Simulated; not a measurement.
# Ba2Co2S4, a composed functional: a self-consistent calculation at fixed positions

Program: an electronic-structure code (development build), plane waves with its own PAW datasets. The cell is strained, with displaced atoms. It was generated, and needn't be a real material.

## Input

Lengths are in Å, energies in eV and positions fractional. Keys for the starting density, mixing and convergence are left out.

```yaml
crystal:
  lattice:
    - [4.656087, 0.017359, -0.04757]
    - [0.017359, 4.695339, 0.016099]
    - [-0.093119, 0.031514, 8.979427]
  atoms:
    - { symbol: Ba, position: [0.241744, 0.287346, 0.674225] }
    - { symbol: Ba, position: [0.769507, 0.691192, 0.307365] }
    - { symbol: Co, position: [0.263277, 0.26362, 0.080615] }
    - { symbol: Co, position: [0.749236, 0.754117, 0.921223] }
    - { symbol: S, position: [0.262428, 0.262367, 0.363933] }
    - { symbol: S, position: [0.781494, 0.790377, 0.645392] }
    - { symbol: S, position: [0.733324, 0.254047, 0.990017] }
    - { symbol: S, position: [0.251392, 0.767785, 0.024963] }
kpoints:
  mp_grid: { grid: [4, 4, 2], shift: [0.0, 0.0, 0.5] }
magnetization:
  spin_polarized: false
scf:
  occupations: { method: fermi_dirac }
  lower_state_search: "off"
hamiltonian:
  pseudopotentials: { kind: paw }
  xc: { exchange: { pbe: 0.49, b88: 0.51 }, correlation: lda }
basis:
  ecutwfc: 420
```

## Result

- Free energy: -26061.0631 eV per cell, -3257.6329 eV per atom (its zero depends on the PAW datasets)
- Energy extrapolated to zero smearing: -26060.9185 eV per cell
- Valence electrons: 78
- k-points at the start of the run: 16
- Spin: not polarised

Electrons near each atom are the smooth valence density's integral over a sphere (radii in Å: Ba 1.40, Co 1.39, S 1.32). The spheres may overlap, only waves up to 11 Å⁻¹ are summed, and the values aren't ionic charges.

| Atom | Electrons |
|---|---|
| Ba 1 | 7.39 |
| Ba 2 | 7.37 |
| Co 3 | 16.46 |
| Co 4 | 16.39 |
| S 5 | 5.39 |
| S 6 | 5.35 |
| S 7 | 5.36 |
| S 8 | 5.36 |

Long-wave Fourier components of the smooth valence density, as its integral over the cell times exp(-iG·r), in electrons:

| h k l | d, Å | Re | Im |
|---|---|---|---|
| 0 0 1 | 8.978 | 25.5 | -0.87 |
| 0 1 0 | 4.695 | -3.37 | -0.34 |
| 1 0 0 | 4.655 | -0.21 | -0.10 |
| 0 0 2 | 4.489 | 14.5 | -1.79 |
| 0 1 1 | 4.173 | -9.24 | 3.45 |
| 1 0 -1 | 4.168 | 8.84 | -0.08 |
| 0 1 -1 | 4.149 | 10.1 | -1.52 |
| 1 0 1 | 4.098 | -13.2 | 2.00 |
| 1 1 0 | 3.318 | -34.0 | 4.03 |
| 1 -1 0 | 3.293 | 33.9 | -0.90 |
| 1 0 -2 | 3.265 | 21.5 | -0.77 |
| 0 1 2 | 3.256 | -18.9 | -0.82 |
| 0 1 -2 | 3.233 | 21.5 | -0.65 |
| 1 0 2 | 3.199 | -24.4 | -0.41 |

This state isn't known to be the ground state.
